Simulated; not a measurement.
# MnPtSb, PBE: a self-consistent calculation at fixed positions

Program: an electronic-structure code (development build), plane waves with its own PAW datasets. The cell matches entry 1537973 of the Crystallography Open Database, at 0.970 times its volume per atom.

## Input

Lengths are in Å, energies in eV and positions fractional. Keys for the starting density, mixing and convergence are left out.

```yaml
crystal:
  lattice:
    - [0.0, 3.073753, 3.073753]
    - [3.073753, 0.0, 3.073753]
    - [3.073753, 3.073753, 0.0]
  atoms:
    - { symbol: Mn, position: [0.25, 0.25, 0.25] }
    - { symbol: Pt, position: [0.5, 0.5, 0.5] }
    - { symbol: Sb, position: [0.0, 0.0, 0.0] }
kpoints:
  mp_grid: { grid: [5, 5, 5], shift: [0.0, 0.0, 0.0] }
magnetization:
  spin_polarized: false
scf:
  occupations: { method: fermi_dirac, width: 0.0321 }
  lower_state_search: "off"
hamiltonian:
  pseudopotentials: { kind: paw }
  xc: pbe
basis:
  ecutwfc: 420
```

## Result

- Free energy: -22905.8701 eV per cell, -7635.2900 eV per atom (its zero depends on the PAW datasets)
- Energy extrapolated to zero smearing: -22905.8591 eV per cell
- Valence electrons: 48
- k-points at the start of the run: 10
- Spin: not polarised

Electrons near each atom are the smooth valence density's integral over a sphere (radii in Å: Mn 1.40, Pt 1.40, Sb 1.40). The spheres may overlap, only waves up to 11 Å⁻¹ are summed, and the values aren't ionic charges.

| Atom | Electrons |
|---|---|
| Mn 1 | 14.67 |
| Pt 2 | 16.88 |
| Sb 3 | 13.15 |

Long-wave Fourier components of the smooth valence density, as its integral over the cell times exp(-iG·r), in electrons:

| h k l | d, Å | Re | Im |
|---|---|---|---|
| 0 0 1 | 3.549 | -2.39 | -11.4 |
| 0 1 0 | 3.549 | -2.39 | -11.4 |
| 1 0 0 | 3.549 | -2.39 | -11.4 |
| 1 1 1 | 3.549 | -2.39 | 11.4 |
| 0 1 1 | 3.074 | 9.52 | 0.00 |
| 1 0 1 | 3.074 | 9.52 | 0.00 |
| 1 1 0 | 3.074 | 9.52 | 0.00 |
| 0 1 -1 | 2.174 | 21.9 | 0.00 |
| 1 0 -1 | 2.174 | 21.9 | 0.00 |
| 1 1 2 | 2.174 | 21.9 | 0.00 |
| 1 2 1 | 2.174 | 21.9 | 0.00 |
| 1 -1 0 | 2.174 | 21.9 | 0.00 |
| 2 1 1 | 2.174 | 21.9 | 0.00 |
| 0 1 2 | 1.853 | -0.22 | 6.81 |

This state isn't known to be the ground state.
